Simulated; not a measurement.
# Sr2PbN2, BLYP: a self-consistent calculation at fixed positions

Program: an electronic-structure code (development build), plane waves with its own PAW datasets. The cell is a crystal's, with a point defect. It was generated, and needn't be a real material.

## Input

Lengths are in Å, energies in eV and positions fractional. Keys for the starting density, mixing and convergence are left out.

```yaml
crystal:
  lattice:
    - [0.049454, 3.896629, -0.13333]
    - [4.238959, 0.049454, 0.053733]
    - [2.054102, 2.196623, -7.010371]
  atoms:
    - { symbol: Sr, position: [0.342886, 0.37506, 0.308529] }
    - { symbol: Sr, position: [0.650522, 0.726936, 0.664906] }
    - { symbol: Pb, position: [0.001922, 0.028905, 0.997001] }
    - { symbol: "N", position: [0.096045, 0.130231, 0.717338] }
    - { symbol: "N", position: [0.904075, 0.839113, 0.277571] }
kpoints:
  mp_grid: { grid: [5, 5, 3], shift: [0.5, 0.5, 0.0] }
magnetization:
  spin_polarized: false
scf:
  occupations: { method: fermi_dirac }
  lower_state_search: "off"
hamiltonian:
  pseudopotentials: { kind: paw }
  xc: blyp
basis:
  ecutwfc: 420
```

## Result

- Free energy: -19818.9021 eV per cell, -3963.7804 eV per atom (its zero depends on the PAW datasets)
- Energy extrapolated to zero smearing: -19818.8807 eV per cell
- Valence electrons: 44
- k-points at the start of the run: 38
- Spin: not polarised

Electrons near each atom are the smooth valence density's integral over a sphere (radii in Å: Sr 1.40, Pb 1.40, N 1.02). The spheres may overlap, only waves up to 11 Å⁻¹ are summed, and the values aren't ionic charges.

| Atom | Electrons |
|---|---|
| Sr 1 | 8.06 |
| Sr 2 | 8.06 |
| Pb 3 | 12.45 |
| N 4 | 4.77 |
| N 5 | 4.77 |

Long-wave Fourier components of the smooth valence density, as its integral over the cell times exp(-iG·r), in electrons:

| h k l | d, Å | Re | Im |
|---|---|---|---|
| 0 0 1 | 6.957 | 3.19 | -0.40 |
| 0 1 0 | 4.084 | 9.28 | 0.49 |
| 0 1 1 | 4.023 | 7.63 | 0.80 |
| 1 0 1 | 3.812 | 6.66 | -0.50 |
| 1 0 0 | 3.683 | 9.05 | -0.24 |
| 0 0 2 | 3.478 | -5.42 | -1.04 |
| 0 1 -1 | 3.171 | 10.1 | -6.06 |
| 0 1 2 | 3.087 | 10.6 | -3.41 |
| 1 0 2 | 3.083 | 9.99 | 1.76 |
| 1 1 1 | 2.902 | 22.3 | -2.40 |
| 1 0 -1 | 2.887 | 11.0 | -0.69 |
| 1 -1 0 | 2.829 | 21.2 | 3.39 |
| 1 1 2 | 2.709 | 0.67 | -0.96 |
| 1 -1 1 | 2.684 | -0.74 | -0.37 |

This state isn't known to be the ground state.
